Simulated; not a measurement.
# Lu6MoH2, PBE with spin-orbit coupling: a self-consistent calculation at fixed positions

Program: an electronic-structure code (development build), plane waves with its own PAW datasets. The cell is a known structure type with other elements put in, at an estimated volume. It was generated, and needn't be a real material.

## Input

Lengths are in Å, energies in eV and positions fractional. Keys for the starting density, mixing and convergence are left out.

```yaml
crystal:
  lattice:
    - [3.655782, 6.331998, 0.0]
    - [-3.655782, 6.331998, 0.0]
    - [0.0, 0.0, 3.928065]
  atoms:
    - { symbol: Lu, position: [0.2407, 0.7593, 0.0] }
    - { symbol: Lu, position: [0.7593, 0.0, 0.0] }
    - { symbol: Lu, position: [0.0, 0.2407, 0.0] }
    - { symbol: Mo, position: [0.0, 0.0, 0.5] }
    - { symbol: Lu, position: [0.6041, 0.3959, 0.5] }
    - { symbol: Lu, position: [0.3959, 0.0, 0.5] }
    - { symbol: Lu, position: [0.0, 0.6041, 0.5] }
    - { symbol: H, position: [0.3333, 0.3334, 0.0] }
    - { symbol: H, position: [0.6667, 0.6666, 0.0] }
kpoints:
  mp_grid: { grid: [3, 3, 5], shift: [0.0, 0.0, 0.5] }
magnetization:
  noncollinear: true
  spin_orbit: true
scf:
  occupations: { method: fermi_dirac }
hamiltonian:
  pseudopotentials: { kind: paw_fr }
  xc: pbe
basis:
  ecutwfc: 420
```

## Result

- Free energy: -93482.7936 eV per cell, -10386.9771 eV per atom (its zero depends on the PAW datasets)
- Energy extrapolated to zero smearing: -93482.6543 eV per cell
- Valence electrons: 166
- k-points at the start of the run: 12
- Spin: spinor wavefunctions, with every site's spin moment under 0.01 μB

Electrons near each atom are the smooth valence density's integral over a sphere (radii in Å: Lu 1.40, Mo 1.40, H 0.66). The spheres may overlap, only waves up to 11 Å⁻¹ are summed, and the values aren't ionic charges.

| Atom | Electrons |
|---|---|
| Lu 1 | 23.28 |
| Lu 2 | 23.28 |
| Lu 3 | 23.28 |
| Mo 4 | 13.28 |
| Lu 5 | 22.91 |
| Lu 6 | 22.91 |
| Lu 7 | 22.91 |
| H 8 | 0.52 |
| H 9 | 0.52 |

Long-wave Fourier components of the smooth valence density, as its integral over the cell times exp(-iG·r), in electrons:

| h k l | d, Å | Re | Im |
|---|---|---|---|
| 0 1 0 | 6.332 | 23.4 | 0.00 |
| 1 0 0 | 6.332 | 23.4 | 0.00 |
| 1 1 0 | 6.332 | 23.4 | 0.00 |
| 0 0 1 | 3.928 | -8.02 | 0.00 |
| 1 2 0 | 3.656 | -31.1 | -5.76 |
| 1 -1 0 | 3.656 | -31.1 | -5.76 |
| 2 1 0 | 3.656 | -31.1 | 5.76 |
| 0 1 1 | 3.338 | 21.7 | 0.00 |
| 0 1 -1 | 3.338 | 21.7 | 0.00 |
| 1 0 1 | 3.338 | 21.7 | 0.00 |
| 1 0 -1 | 3.338 | 21.7 | 0.00 |
| 1 1 1 | 3.338 | 21.7 | 0.00 |
| 1 1 -1 | 3.338 | 21.7 | 0.00 |
| 0 2 0 | 3.166 | 16.9 | 0.00 |

This state isn't known to be the ground state.
